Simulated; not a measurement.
# As2SrN2, a composed functional: a self-consistent calculation at fixed positions

Program: an electronic-structure code (development build), plane waves with its own PAW datasets. The cell is a known structure type with other elements put in, at an estimated volume. It was generated, and needn't be a real material.

## Input

Lengths are in Å, energies in eV and positions fractional. Keys for the starting density, mixing and convergence are left out.

```yaml
crystal:
  lattice:
    - [0.0, 3.9903, 0.0]
    - [3.9903, 0.0, 0.0]
    - [1.99515, 1.99515, -5.508554]
  atoms:
    - { symbol: As, position: [0.375, 0.375, 0.25] }
    - { symbol: As, position: [0.625, 0.625, 0.75] }
    - { symbol: Sr, position: [0.0, 0.0, 0.0] }
    - { symbol: "N", position: [0.75, 0.25, 0.5] }
    - { symbol: "N", position: [0.25, 0.75, 0.5] }
kpoints:
  mp_grid: { grid: [5, 5, 3], shift: [0.5, 0.5, 0.0] }
magnetization:
  spin_polarized: false
scf:
  occupations: { method: fermi_dirac }
  lower_state_search: "off"
hamiltonian:
  pseudopotentials: { kind: paw }
  xc:
    exchange: { pbe: { weight: 1.0, kappa: 0.673, mu: 0.2733 } }
    correlation: pbesol
basis:
  ecutwfc: 420
```

## Result

- Free energy: -14119.2876 eV per cell, -2823.8575 eV per atom (its zero depends on the PAW datasets)
- Energy extrapolated to zero smearing: -14119.2285 eV per cell
- Valence electrons: 50
- k-points at the start of the run: 24
- Spin: not polarised

Electrons near each atom are the smooth valence density's integral over a sphere (radii in Å: As 1.40, Sr 1.40, N 1.02). The spheres may overlap, only waves up to 11 Å⁻¹ are summed, and the values aren't ionic charges.

| Atom | Electrons |
|---|---|
| As 1 | 13.85 |
| As 2 | 13.85 |
| Sr 3 | 8.11 |
| N 4 | 4.41 |
| N 5 | 4.41 |

Long-wave Fourier components of the smooth valence density, as its integral over the cell times exp(-iG·r), in electrons:

| h k l | d, Å | Re | Im |
|---|---|---|---|
| 0 0 1 | 5.509 | -1.40 | 0.00 |
| 0 1 0 | 3.752 | -10.3 | 0.00 |
| 0 1 1 | 3.752 | -10.3 | 0.00 |
| 1 0 0 | 3.752 | -10.3 | 0.00 |
| 1 0 1 | 3.752 | -10.3 | 0.00 |
| 1 1 1 | 2.822 | 17.0 | 0.00 |
| 1 -1 0 | 2.822 | 17.0 | 0.00 |
| 0 0 2 | 2.754 | -8.50 | 0.00 |
| 0 1 2 | 2.702 | 17.1 | 0.00 |
| 0 1 -1 | 2.702 | 17.1 | 0.00 |
| 1 0 2 | 2.702 | 17.1 | 0.00 |
| 1 0 -1 | 2.702 | 17.1 | 0.00 |
| 1 1 0 | 2.511 | 9.30 | 0.00 |
| 1 1 2 | 2.511 | 9.29 | 0.00 |

This state isn't known to be the ground state.
